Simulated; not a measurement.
# AgPr, PBE: a self-consistent calculation at fixed positions

Program: an electronic-structure code (development build), plane waves with its own PAW datasets. The cell is a known structure type with other elements put in, at an estimated volume. It was generated, and needn't be a real material.

## Input

Lengths are in Å, energies in eV and positions fractional. Keys for the starting density, mixing and convergence are left out.

```yaml
crystal:
  lattice:
    - [3.666491, 0.0, 0.0]
    - [0.0, 3.666491, 0.0]
    - [0.0, 0.0, 3.666491]
  atoms:
    - { symbol: Ag, position: [0.0, 0.0, 0.0] }
    - { symbol: Pr, position: [0.5, 0.5, 0.5] }
kpoints:
  mp_grid: { grid: [5, 5, 5], shift: [0.0, 0.0, 0.0] }
magnetization:
  spin_polarized: false
scf:
  occupations: { method: tetrahedron }
  lower_state_search: "off"
hamiltonian:
  pseudopotentials: { kind: paw }
  xc: pbe
basis:
  ecutwfc: 420
```

## Result

- Free energy: -14524.6322 eV per cell, -7262.3161 eV per atom (its zero depends on the PAW datasets)
- Valence electrons: 32
- k-points at the start of the run: 10
- Spin: not polarised

Electrons near each atom are the smooth valence density's integral over a sphere (radii in Å: Ag 1.40, Pr 1.40). The spheres may overlap, only waves up to 11 Å⁻¹ are summed, and the values aren't ionic charges.

| Atom | Electrons |
|---|---|
| Ag 1 | 18.15 |
| Pr 2 | 10.44 |

Long-wave Fourier components of the smooth valence density, as its integral over the cell times exp(-iG·r), in electrons:

| h k l | d, Å | Re | Im |
|---|---|---|---|
| 0 0 1 | 3.667 | 7.22 | 0.00 |
| 0 1 0 | 3.667 | 7.22 | 0.00 |
| 1 0 0 | 3.667 | 7.22 | 0.00 |
| 0 1 1 | 2.593 | 15.6 | 0.00 |
| 0 1 -1 | 2.593 | 15.6 | 0.00 |
| 1 0 1 | 2.593 | 15.6 | 0.00 |
| 1 0 -1 | 2.593 | 15.6 | 0.00 |
| 1 1 0 | 2.593 | 15.6 | 0.00 |
| 1 -1 0 | 2.593 | 15.6 | 0.00 |
| 1 1 1 | 2.117 | 5.93 | 0.00 |
| 1 1 -1 | 2.117 | 5.93 | 0.00 |
| 1 -1 1 | 2.117 | 5.93 | 0.00 |
| 1 -1 -1 | 2.117 | 5.93 | 0.00 |
| 0 0 2 | 1.833 | 9.07 | 0.00 |

This state isn't known to be the ground state.
